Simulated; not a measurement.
# GdCr2Al3, r2SCAN +U: a self-consistent calculation at fixed positions

Program: an electronic-structure code (development build), plane waves with its own PAW datasets. The cell is a known structure type with other elements put in, at an estimated volume. It was generated, and needn't be a real material.

## Input

Lengths are in Å, energies in eV and positions fractional. Keys for the starting density, mixing and convergence are left out.

```yaml
crystal:
  lattice:
    - [5.26400648, 0.0, 0.0]
    - [-2.63200324, 4.55876768, 0.0]
    - [0.0, 0.0, 4.09423826]
  atoms:
    - { symbol: Gd, position: [0.0, 0.0, 0.0], spin: 7.0 }
    - { symbol: Cr, position: [0.3333, 0.6667, 0.0], spin: -3.0 }
    - { symbol: Cr, position: [0.6666, 0.3333, 0.0], spin: 3.0 }
    - { symbol: Al, position: [0.5, 0.0, 0.5] }
    - { symbol: Al, position: [0.5, 0.5, 0.5] }
    - { symbol: Al, position: [0.0, 0.5, 0.5] }
kpoints:
  mp_grid: { grid: [4, 4, 5], shift: [0.0, 0.0, 0.5] }
magnetization:
  spin_polarized: true
scf:
  occupations: { method: gaussian, width: 0.014 }
hamiltonian:
  pseudopotentials: { kind: paw }
  xc: r2scan
  hubbard:
    projectors: all-electron-ortho-atomic
    sites: [{ species: Gd, l: f, u_eff: 6.23 }]
basis:
  ecutwfc: 500
```

## Result

- Free energy: -17734.3070 eV per cell, -2955.7178 eV per atom (its zero depends on the PAW datasets)
- Energy extrapolated to zero smearing: -17734.3068 eV per cell
- Valence electrons: 55
- k-points at the start of the run: 30
- Spin: collinear
- Total spin moment of the cell: about 7.0 μB

Electrons near each atom are the smooth valence density's integral over a sphere (radii in Å: Gd 1.40, Cr 1.40, Al 1.40). The spheres may overlap, only waves up to 11 Å⁻¹ are summed, and the values aren't ionic charges. The spin moments are the program's own, from other spheres that don't overlap.

| Atom | Electrons | Spin moment, μB |
|---|---|---|
| Gd 1 | 15.75 | 7.13 |
| Cr 2 | 13.52 | -3.14 |
| Cr 3 | 13.52 | 3.00 |
| Al 4 | 2.54 | -0.02 |
| Al 5 | 2.54 | -0.02 |
| Al 6 | 2.54 | -0.02 |

Eigenvalues of the Hubbard occupation matrices (spin up; spin down):

- Gd 1 4f: 1.00 1.00 1.00 1.00 1.00 1.00 1.00; 0.00 0.00 0.00 0.00 0.00 0.00 0.01

Long-wave Fourier components of the smooth valence density, as its integral over the cell times exp(-iG·r), in electrons:

| h k l | d, Å | Re | Im |
|---|---|---|---|
| 0 1 0 | 4.559 | 0.55 | -0.01 |
| 1 0 0 | 4.559 | 0.55 | 0.00 |
| 1 -1 0 | 4.559 | 0.55 | -0.01 |
| 0 0 1 | 4.094 | 31.4 | 0.00 |
| 0 1 1 | 3.046 | 1.62 | 0.01 |
| 0 1 -1 | 3.046 | 1.62 | 0.01 |
| 1 0 1 | 3.046 | 1.61 | -0.01 |
| 1 0 -1 | 3.046 | 1.61 | -0.01 |
| 1 -1 1 | 3.046 | 1.61 | 0.01 |
| 1 -1 -1 | 3.046 | 1.61 | 0.01 |
| 1 1 0 | 2.632 | 25.9 | 0.01 |
| 1 -2 0 | 2.632 | 25.9 | 0.01 |
| 2 -1 0 | 2.632 | 25.9 | 0.01 |
| 0 2 0 | 2.279 | 0.27 | -0.01 |

This state isn't known to be the ground state.
